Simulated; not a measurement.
# Co2B2Nb2, a composed functional: a self-consistent calculation at fixed positions

Program: an electronic-structure code (development build), plane waves with its own PAW datasets. The cell is a known structure type with other elements put in, at an estimated volume. It was generated, and needn't be a real material.

## Input

Lengths are in Å, energies in eV and positions fractional. Keys for the starting density, mixing and convergence are left out.

```yaml
crystal:
  lattice:
    - [3.311424, 0.0, 0.0]
    - [1.655712, -6.814359, 0.0]
    - [0.0, 0.0, -3.156391]
  atoms:
    - { symbol: Co, position: [0.293, 0.414, 0.75], spin: 3.0 }
    - { symbol: Co, position: [0.707, 0.586, 0.25], spin: 3.0 }
    - { symbol: B, position: [0.46, 0.08, 0.75] }
    - { symbol: B, position: [0.54, 0.92, 0.25] }
    - { symbol: Nb, position: [0.099, 0.802, 0.75], spin: 1.0 }
    - { symbol: Nb, position: [0.901, 0.198, 0.25], spin: 1.0 }
kpoints:
  mp_grid: { grid: [6, 3, 6], shift: [0, 0, 0] }
magnetization:
  spin_polarized: true
scf:
  occupations: { method: gaussian, width: 0.1669 }
hamiltonian:
  pseudopotentials: { kind: paw }
  xc:
    exchange: hjs_pbesol
    correlation: pbesol
    exx: { coeff: 0.211, omega: 0.272 }
basis:
  ecutwfc: 420
```

## Result

- Free energy: -19529.4388 eV per cell, -3254.9065 eV per atom (its zero depends on the PAW datasets)
- Energy extrapolated to zero smearing: -19529.4278 eV per cell
- Valence electrons: 66
- k-points at the start of the run: 40
- Spin: collinear
- Total spin moment of the cell: about 2.6 μB

Electrons near each atom are the smooth valence density's integral over a sphere (radii in Å: Co 1.39, B 1.15, Nb 1.40). The spheres may overlap, only waves up to 11 Å⁻¹ are summed, and the values aren't ionic charges. The spin moments are the program's own, from other spheres that don't overlap.

| Atom | Electrons | Spin moment, μB |
|---|---|---|
| Co 1 | 16.86 | 1.69 |
| Co 2 | 16.86 | 1.69 |
| B 3 | 3.09 | 0.00 |
| B 4 | 3.09 | 0.00 |
| Nb 5 | 11.47 | -0.17 |
| Nb 6 | 11.47 | -0.17 |

Long-wave Fourier components of the smooth valence density, as the integral over the cell of the density times exp(-iG·r), in electrons:

| h k l | d, Å | Re | Im |
|---|---|---|---|
| 0 1 0 | 6.814 | -15.6 | 0.00 |
| 0 2 0 | 3.407 | 2.13 | 0.00 |
| 1 0 0 | 3.218 | 1.91 | 0.00 |
| 1 1 0 | 3.218 | 1.91 | 0.00 |
| 0 1 1 | 2.864 | 1.87 | 0.00 |
| 0 1 -1 | 2.864 | -1.87 | 0.00 |
| 1 2 0 | 2.676 | 12.1 | 0.00 |
| 1 -1 0 | 2.676 | 12.1 | 0.00 |
| 0 2 1 | 2.316 | -23.3 | 0.00 |
| 0 2 -1 | 2.316 | 23.3 | 0.00 |
| 0 3 0 | 2.272 | -6.51 | 0.00 |
| 1 0 1 | 2.253 | 25.9 | 0.00 |
| 1 0 -1 | 2.253 | -25.9 | 0.00 |
| 1 1 1 | 2.253 | -25.9 | 0.00 |

This state isn't known to be the ground state.
